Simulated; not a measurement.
# P2CsGa2, ωPBEh: a self-consistent calculation at fixed positions

Program: an electronic-structure code (development build), plane waves with its own PAW datasets. The cell is a known structure type with other elements put in, at an estimated volume. It was generated, and needn't be a real material.

## Input

Lengths are in Å, energies in eV and positions fractional. Keys for the starting density, mixing and convergence are left out.

```yaml
crystal:
  lattice:
    - [0.0, 4.243629, 0.0]
    - [4.243629, 0.0, 0.0]
    - [2.121815, 2.121815, -5.858271]
  atoms:
    - { symbol: P, position: [0.375, 0.375, 0.25] }
    - { symbol: P, position: [0.625, 0.625, 0.75] }
    - { symbol: Cs, position: [0.0, 0.0, 0.0] }
    - { symbol: Ga, position: [0.75, 0.25, 0.5] }
    - { symbol: Ga, position: [0.25, 0.75, 0.5] }
kpoints:
  mp_grid: { grid: [3, 3, 2], shift: [0, 0, 0] }
magnetization:
  spin_polarized: false
scf:
  occupations: { method: fermi_dirac }
hamiltonian:
  pseudopotentials: { kind: paw }
  xc: wpbeh
basis:
  ecutwfc: 420
```

## Result

The hybrid ran on the mesh above. Its free energy and density were then corrected to a 5×5×3 mesh, by adding the change that a PBE run showed between the two meshes.

- Free energy: -14752.6103 eV per cell, -2950.5221 eV per atom (its zero depends on the PAW datasets)
- Valence electrons: 45
- k-points at the start of the run: 8
- Spin: not polarised

Electrons near each atom are the smooth valence density's integral over a sphere (radii in Å: P 1.39, Cs 1.40, Ga 1.40). The spheres may overlap, only waves up to 11 Å⁻¹ are summed, and the values aren't ionic charges.

| Atom | Electrons |
|---|---|
| P 1 | 4.52 |
| P 2 | 4.52 |
| Cs 3 | 6.79 |
| Ga 4 | 12.07 |
| Ga 5 | 12.07 |

Long-wave Fourier components of the smooth valence density, as its integral over the cell times exp(-iG·r), in electrons:

| h k l | d, Å | Re | Im |
|---|---|---|---|
| 0 0 1 | 5.858 | -16.6 | 0.00 |
| 0 1 0 | 3.990 | 0.60 | 0.00 |
| 0 1 1 | 3.990 | 0.60 | 0.00 |
| 1 0 0 | 3.990 | 0.60 | 0.00 |
| 1 0 1 | 3.990 | 0.60 | 0.00 |
| 1 1 1 | 3.001 | -11.6 | 0.00 |
| 1 -1 0 | 3.001 | -11.6 | 0.00 |
| 0 0 2 | 2.929 | 17.3 | 0.00 |
| 0 1 -1 | 2.874 | 5.05 | 0.00 |
| 1 0 -1 | 2.874 | 5.05 | 0.00 |
| 0 1 2 | 2.874 | 5.05 | 0.00 |
| 1 0 2 | 2.874 | 5.05 | 0.00 |
| 1 1 0 | 2.671 | 19.2 | 0.00 |
| 1 1 2 | 2.671 | 19.2 | 0.00 |

This state isn't known to be the ground state.
